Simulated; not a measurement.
# Ba2V2Sb2F2, PBEsol with spin-orbit coupling: a self-consistent calculation at fixed positions

Program: an electronic-structure code (development build), plane waves with its own PAW datasets. The cell is a known structure type with other elements put in, at an estimated volume. It was generated, and needn't be a real material.

## Input

Lengths are in Å, energies in eV and positions fractional. Keys for the starting density, mixing and convergence are left out.

```yaml
crystal:
  lattice:
    - [4.360407, 0.0, 0.0]
    - [0.0, 4.360407, 0.0]
    - [0.0, 0.0, 9.274625]
  atoms:
    - { symbol: Ba, position: [0.25, 0.25, 0.35865] }
    - { symbol: Ba, position: [0.75, 0.75, 0.64135] }
    - { symbol: V, position: [0.25, 0.75, 0.0], spin: 2, spin_axis: [0.0, 0.0, 1.0] }
    - { symbol: V, position: [0.75, 0.25, 0.0], spin: -2, spin_axis: [0.0, 0.0, 1.0] }
    - { symbol: Sb, position: [0.25, 0.25, 0.81486] }
    - { symbol: Sb, position: [0.75, 0.75, 0.18514] }
    - { symbol: F, position: [0.25, 0.75, 0.5] }
    - { symbol: F, position: [0.75, 0.25, 0.5] }
kpoints:
  mp_grid: { grid: [4, 4, 2], shift: [0.5, 0.5, 0.0] }
magnetization:
  noncollinear: true
  spin_orbit: true
scf:
  occupations: { method: fermi_dirac }
hamiltonian:
  pseudopotentials: { kind: paw_fr }
  xc: pbesol
basis:
  ecutwfc: 420
```

## Result

- Free energy: -31934.3920 eV per cell, -3991.7990 eV per atom (its zero depends on the PAW datasets)
- Energy extrapolated to zero smearing: -31934.3133 eV per cell
- Valence electrons: 90
- k-points at the start of the run: 6
- Spin: spinor wavefunctions
- Total spin moment of the cell: about (0.0, 0.0, 0.0) μB

Electrons near each atom are the smooth valence density's integral over a sphere (radii in Å: Ba 1.40, V 1.40, Sb 1.40, F 0.96). The spheres may overlap, only waves up to 11 Å⁻¹ are summed, and the values aren't ionic charges. The spin moments are the program's own, under a smooth weight round each atom that overlaps its neighbours', so an atom can show some of a neighbour's spin and they needn't add up to the total.

| Atom | Electrons | Spin moment (x, y, z), μB |
|---|---|---|
| Ba 1 | 7.43 | 0.00, 0.00, 0.00 |
| Ba 2 | 7.43 | 0.00, 0.00, 0.00 |
| V 3 | 11.92 | 0.00, 0.00, 1.45 |
| V 4 | 11.92 | 0.00, 0.00, -1.45 |
| Sb 5 | 13.32 | 0.00, 0.00, 0.00 |
| Sb 6 | 13.32 | 0.00, 0.00, 0.00 |
| F 7 | 6.72 | 0.00, 0.00, -0.01 |
| F 8 | 6.72 | 0.00, 0.00, 0.01 |

Long-wave Fourier components of the smooth valence density, as its integral over the cell times exp(-iG·r), in electrons:

| h k l | d, Å | Re | Im |
|---|---|---|---|
| 0 0 1 | 9.275 | 11.1 | 0.00 |
| 0 0 2 | 4.637 | 15.1 | 0.00 |
| 0 1 1 | 3.946 | 11.9 | 0.00 |
| 0 1 -1 | 3.946 | -11.9 | 0.00 |
| 1 0 1 | 3.946 | 11.9 | 0.00 |
| 1 0 -1 | 3.946 | -11.9 | 0.00 |
| 0 1 2 | 3.177 | 21.0 | 0.00 |
| 0 1 -2 | 3.177 | -21.0 | 0.00 |
| 1 0 2 | 3.177 | 21.0 | 0.00 |
| 1 0 -2 | 3.177 | -21.0 | 0.00 |
| 0 0 3 | 3.091 | -4.96 | 0.00 |
| 1 1 0 | 3.083 | 2.59 | 0.00 |
| 1 -1 0 | 3.083 | -2.59 | 0.00 |
| 1 1 1 | 2.926 | 2.67 | 0.00 |

This state isn't known to be the ground state.
